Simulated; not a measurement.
# TeO2K2, LDA: a self-consistent calculation at fixed positions

Program: an electronic-structure code (development build), plane waves with its own PAW datasets. The cell is a known structure type with other elements put in, then strained and with its atoms displaced. It was generated, and needn't be a real material.

## Input

Lengths are in Å, energies in eV and positions fractional. Keys for the starting density, mixing and convergence are left out.

```yaml
crystal:
  lattice:
    - [-0.161806, 4.160916, 0.007239]
    - [4.172586, -0.161806, -0.001498]
    - [2.007759, 1.988103, -6.545669]
  atoms:
    - { symbol: Te, position: [0.972008, 0.095122, 0.979228] }
    - { symbol: O, position: [0.230591, 0.722085, 0.466397] }
    - { symbol: O, position: [0.739143, 0.253885, 0.481383] }
    - { symbol: K, position: [0.380672, 0.316631, 0.282839] }
    - { symbol: K, position: [0.709604, 0.669909, 0.680903] }
kpoints:
  mp_grid: { grid: [5, 5, 3], shift: [0.0, 0.5, 0.0] }
magnetization:
  spin_polarized: false
scf:
  occupations: { method: gaussian, width: 0.0302 }
  lower_state_search: "off"
hamiltonian:
  pseudopotentials: { kind: paw }
  xc: lda
basis:
  ecutwfc: 420
```

## Result

- Free energy: -10924.1477 eV per cell, -2184.8295 eV per atom (its zero depends on the PAW datasets)
- Energy extrapolated to zero smearing: -10924.1443 eV per cell
- Valence electrons: 46
- k-points at the start of the run: 38
- Spin: not polarised

Electrons near each atom are the smooth valence density's integral over a sphere (radii in Å: Te 1.40, O 0.95, K 1.40). The spheres may overlap, only waves up to 11 Å⁻¹ are summed, and the values aren't ionic charges.

| Atom | Electrons |
|---|---|
| Te 1 | 13.88 |
| O 2 | 5.31 |
| O 3 | 5.30 |
| K 4 | 8.04 |
| K 5 | 8.03 |

Long-wave Fourier components of the smooth valence density, as its integral over the cell times exp(-iG·r), in electrons:

| h k l | d, Å | Re | Im |
|---|---|---|---|
| 0 0 1 | 6.548 | -2.33 | -0.62 |
| 0 1 1 | 3.968 | 2.90 | -6.19 |
| 0 1 0 | 3.967 | 2.87 | -6.77 |
| 1 0 0 | 3.961 | 5.31 | 3.80 |
| 1 0 1 | 3.954 | 2.05 | 4.60 |
| 0 0 2 | 3.274 | 9.86 | 3.59 |
| 1 -1 0 | 3.061 | 7.61 | 3.16 |
| 0 1 2 | 3.014 | 16.0 | -1.37 |
| 1 0 -1 | 3.014 | 18.7 | -3.41 |
| 0 1 -1 | 3.012 | 17.5 | -7.05 |
| 1 0 2 | 3.003 | 18.7 | 3.87 |
| 1 1 1 | 2.832 | 9.72 | -6.45 |
| 1 -1 -1 | 2.776 | 13.0 | 4.97 |
| 1 -1 1 | 2.770 | 9.93 | 9.06 |

This state isn't known to be the ground state.
